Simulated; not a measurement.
# K2H2F4, a composed functional: a self-consistent calculation at fixed positions

Program: an electronic-structure code (development build), plane waves with its own PAW datasets. The cell is a slab in vacuum. It was generated, and needn't be a real material.

## Input

Lengths are in Å, energies in eV and positions fractional. Keys for the starting density, mixing and convergence are left out.

```yaml
crystal:
  lattice:
    - [8.014374, 0.0, 0.0]
    - [-3.972359, -7.784906, 0.0]
    - [0.0, 0.0, 9.633772]
  atoms:
    - { symbol: K, position: [0.748984, 0.28272, 0.134486] }
    - { symbol: K, position: [0.26262, 0.300437, 0.125876] }
    - { symbol: H, position: [0.747483, 0.792457, 0.153211] }
    - { symbol: H, position: [0.270671, 0.812804, 0.147805] }
    - { symbol: F, position: [0.013062, 0.338475, 0.073943] }
    - { symbol: F, position: [0.124338, 0.790466, 0.139408] }
    - { symbol: F, position: [0.783139, 0.866578, 0.041379] }
    - { symbol: F, position: [0.401831, 0.788604, 0.147437] }
kpoints:
  mp_grid: { grid: [3, 3, 1], shift: [0.5, 0.0, 0.0] }
magnetization:
  spin_polarized: false
scf:
  occupations: { method: cold, width: 0.0337 }
  lower_state_search: "off"
hamiltonian:
  pseudopotentials: { kind: paw }
  xc: { exchange: r2scan, correlation: pbesol }
basis:
  ecutwfc: 500
```

## Result

- Free energy: -6369.9036 eV per cell, -796.2379 eV per atom (its zero depends on the PAW datasets)
- Energy extrapolated to zero smearing: -6369.9036 eV per cell
- Valence electrons: 48
- k-points at the start of the run: 5
- Spin: not polarised

Electrons near each atom are the smooth valence density's integral over a sphere (radii in Å: K 1.40, H 0.66, F 0.96). The spheres may overlap, only waves up to 11 Å⁻¹ are summed, and the values aren't ionic charges.

| Atom | Electrons |
|---|---|
| K 1 | 8.02 |
| K 2 | 7.87 |
| H 3 | 0.53 |
| H 4 | 0.95 |
| F 5 | 6.79 |
| F 6 | 6.80 |
| F 7 | 6.63 |
| F 8 | 6.78 |

Long-wave Fourier components of the smooth valence density, as its integral over the cell times exp(-iG·r), in electrons:

| h k l | d, Å | Re | Im |
|---|---|---|---|
| 0 0 1 | 9.634 | 34.1 | -29.2 |
| 0 1 0 | 7.785 | 0.94 | -0.46 |
| 1 0 0 | 7.139 | 7.12 | -2.96 |
| 1 -1 0 | 7.113 | -6.41 | 8.59 |
| 0 1 1 | 6.055 | 0.80 | -0.81 |
| 0 1 -1 | 6.055 | 0.98 | -1.10 |
| 1 0 1 | 5.736 | 1.62 | -2.11 |
| 1 0 -1 | 5.736 | 12.1 | 2.28 |
| 1 -1 1 | 5.722 | 0.38 | 15.1 |
| 1 -1 -1 | 5.722 | -5.10 | 0.77 |
| 0 0 2 | 4.817 | 5.39 | -36.3 |
| 1 1 0 | 4.365 | 0.68 | -1.78 |
| 1 -2 0 | 4.347 | -1.45 | -0.48 |
| 0 1 2 | 4.096 | -0.39 | -1.06 |

This state isn't known to be the ground state.
